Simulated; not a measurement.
# Lu8S16Na8, PBE: a self-consistent calculation at fixed positions

Program: an electronic-structure code (development build), plane waves with its own PAW datasets. The cell is a slab in vacuum. It was generated, and needn't be a real material.

## Input

Lengths are in Å, energies in eV and positions fractional. Keys for the starting density, mixing and convergence are left out.

```yaml
crystal:
  lattice:
    - [6.822712, 0.0, 0.0]
    - [-2.10255, -6.293746, 0.0]
    - [0.0, 0.0, 30.50680554]
  atoms:
    - { symbol: Lu, position: [0.997005, 0.293099, 0.28292379] }
    - { symbol: Lu, position: [0.958181, 0.740975, 0.34606317] }
    - { symbol: Lu, position: [0.025684, 0.271688, 0.40513348] }
    - { symbol: Lu, position: [0.009955, 0.747986, 0.46708771] }
    - { symbol: Lu, position: [0.013392, 0.223152, 0.53525612] }
    - { symbol: Lu, position: [0.043976, 0.786588, 0.59272862] }
    - { symbol: Lu, position: [0.03393, 0.265397, 0.65398011] }
    - { symbol: Lu, position: [0.017904, 0.768271, 0.72008193] }
    - { symbol: S, position: [0.759929, 0.529704, 0.28310649] }
    - { symbol: S, position: [0.783843, 0.025728, 0.34050527] }
    - { symbol: S, position: [0.791242, 0.524627, 0.40246912] }
    - { symbol: S, position: [0.749765, 0.02502, 0.46871999] }
    - { symbol: S, position: [0.756862, 0.505112, 0.53476893] }
    - { symbol: S, position: [0.7756, 0.007479, 0.5866066] }
    - { symbol: S, position: [0.814431, 0.529924, 0.6511667] }
    - { symbol: S, position: [0.773195, 0.008109, 0.71421392] }
    - { symbol: S, position: [0.240428, 0.988571, 0.27862635] }
    - { symbol: S, position: [0.231314, 0.503488, 0.33804043] }
    - { symbol: S, position: [0.230788, 0.991719, 0.40297154] }
    - { symbol: S, position: [0.238806, 0.501557, 0.46576395] }
    - { symbol: S, position: [0.245327, 0.987072, 0.53055002] }
    - { symbol: S, position: [0.239324, 0.479323, 0.59035113] }
    - { symbol: S, position: [0.219036, 0.986998, 0.66400532] }
    - { symbol: S, position: [0.246824, 0.479562, 0.71402161] }
    - { symbol: Na, position: [0.505894, 0.766561, 0.27997256] }
    - { symbol: Na, position: [0.521156, 0.257551, 0.3373521] }
    - { symbol: Na, position: [0.495451, 0.763382, 0.40487385] }
    - { symbol: Na, position: [0.489168, 0.218599, 0.47034184] }
    - { symbol: Na, position: [0.508636, 0.735941, 0.52678385] }
    - { symbol: Na, position: [0.512593, 0.246453, 0.59555725] }
    - { symbol: Na, position: [0.519232, 0.763348, 0.65790573] }
    - { symbol: Na, position: [0.55683, 0.25044, 0.72137365] }
kpoints:
  mp_grid: { grid: [3, 3, 1], shift: [0.0, 0.0, 0.0] }
magnetization:
  spin_polarized: false
scf:
  occupations: { method: fermi_dirac }
  lower_state_search: "off"
hamiltonian:
  pseudopotentials: { kind: paw }
  xc: pbe
efield:
  axis: 3
  dipole_correction: true
basis:
  ecutwfc: 420
```

## Result

- Free energy: -144232.4599 eV per cell, -4507.2644 eV per atom (its zero depends on the PAW datasets)
- Energy extrapolated to zero smearing: -144232.4419 eV per cell
- Valence electrons: 368
- k-points at the start of the run: 5
- Spin: not polarised

Electrons near each atom are the smooth valence density's integral over a sphere (radii in Å: Lu 1.40, S 1.32, Na 1.40). The spheres may overlap, only waves up to 11 Å⁻¹ are summed, and the values aren't ionic charges.

| Atom | Electrons |
|---|---|
| Lu 1 | 22.89 |
| Lu 2 | 23.16 |
| Lu 3 | 22.91 |
| Lu 4 | 22.87 |
| Lu 5 | 23.04 |
| Lu 6 | 22.97 |
| Lu 7 | 23.03 |
| Lu 8 | 22.89 |
| S 9 | 5.44 |
| S 10 | 5.50 |
| S 11 | 5.61 |
| S 12 | 5.39 |
| S 13 | 5.35 |
| S 14 | 5.51 |
| S 15 | 5.43 |
| S 16 | 5.37 |
| S 17 | 5.22 |
| S 18 | 5.49 |
| S 19 | 5.45 |
| S 20 | 5.48 |
| S 21 | 5.56 |
| S 22 | 5.51 |
| S 23 | 5.58 |
| S 24 | 5.35 |
| Na 25 | 8.32 |
| Na 26 | 8.38 |
| Na 27 | 8.33 |
| Na 28 | 8.40 |
| Na 29 | 8.40 |
| Na 30 | 8.34 |
| Na 31 | 8.34 |
| Na 32 | 8.28 |

Long-wave Fourier components of the smooth valence density, as its integral over the cell times exp(-iG·r), in electrons:

| h k l | d, Å | Re | Im |
|---|---|---|---|
| 0 0 1 | 30.507 | -234 | -0.90 |
| 0 0 2 | 15.253 | -0.92 | 0.30 |
| 0 0 3 | 10.169 | 80.8 | 2.11 |
| 0 0 4 | 7.627 | -1.92 | -4.62 |
| 1 0 0 | 6.471 | 123 | -9.11 |
| 1 0 1 | 6.330 | -68.7 | 10.3 |
| 1 0 -1 | 6.330 | -88.8 | 7.32 |
| 0 1 0 | 6.294 | 1.73 | 1.75 |
| 0 1 1 | 6.164 | -15.1 | 11.5 |
| 0 1 -1 | 6.164 | 7.13 | -13.0 |
| 0 0 5 | 6.101 | -47.2 | 4.61 |
| 1 0 2 | 5.957 | -11.2 | -7.64 |
| 1 0 -2 | 5.957 | 11.0 | -7.13 |
| 0 1 2 | 5.818 | 4.34 | -10.6 |

This state isn't known to be the ground state.
